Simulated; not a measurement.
# Br2Zr, a composed functional: a self-consistent calculation at fixed positions

Program: an electronic-structure code (development build), plane waves with its own PAW datasets. The cell is a known structure type with other elements put in, at an estimated volume. It was generated, and needn't be a real material.

## Input

Lengths are in Å, energies in eV and positions fractional. Keys for the starting density, mixing and convergence are left out.

```yaml
crystal:
  lattice:
    - [3.552646, 0.0, 0.0]
    - [-1.776323, 3.076684, 0.0]
    - [-1.776323, 1.025561, 6.785953]
  atoms:
    - { symbol: Br, position: [0.421, 0.579, 0.263] }
    - { symbol: Zr, position: [0.0, 0.0, 0.0] }
    - { symbol: Br, position: [0.246, 0.754, 0.738] }
kpoints:
  mp_grid: { grid: [6, 6, 3], shift: [0.0, 0.0, 0.0] }
magnetization:
  spin_polarized: false
scf:
  occupations: { method: fermi_dirac }
  lower_state_search: "off"
hamiltonian:
  pseudopotentials: { kind: paw }
  xc: { exchange: pbe, correlation: none }
basis:
  ecutwfc: 420
```

## Result

- Free energy: -9604.2173 eV per cell, -3201.4058 eV per atom (its zero depends on the PAW datasets)
- Energy extrapolated to zero smearing: -9604.2163 eV per cell
- Valence electrons: 26
- k-points at the start of the run: 34
- Spin: not polarised

Electrons near each atom are the smooth valence density's integral over a sphere (radii in Å: Br 1.40, Zr 1.40). The spheres may overlap, only waves up to 11 Å⁻¹ are summed, and the values aren't ionic charges.

| Atom | Electrons |
|---|---|
| Br 1 | 6.22 |
| Zr 2 | 10.08 |
| Br 3 | 6.22 |

Long-wave Fourier components of the smooth valence density, as the integral over the cell of the density times exp(-iG·r), in electrons:

| h k l | d, Å | Re | Im |
|---|---|---|---|
| 0 0 1 | 6.786 | 9.25 | 0.00 |
| 0 0 2 | 3.393 | -0.03 | 0.04 |
| 0 1 0 | 3.042 | 3.47 | 4.25 |
| 1 0 0 | 3.042 | 3.47 | -4.25 |
| 1 -1 -1 | 3.042 | 3.47 | 4.25 |
| 0 1 1 | 2.945 | 4.49 | 2.11 |
| 1 0 -1 | 2.945 | 4.49 | -2.11 |
| 1 -1 0 | 2.945 | 4.49 | 2.11 |
| 0 1 -1 | 2.633 | 6.22 | -2.24 |
| 1 0 1 | 2.633 | 6.22 | 2.24 |
| 1 -1 -2 | 2.633 | 6.22 | -2.24 |
| 0 1 2 | 2.455 | 6.11 | -2.92 |
| 1 0 -2 | 2.455 | 6.11 | 2.92 |
| 1 -1 1 | 2.455 | 6.11 | -2.92 |

This state isn't known to be the ground state.
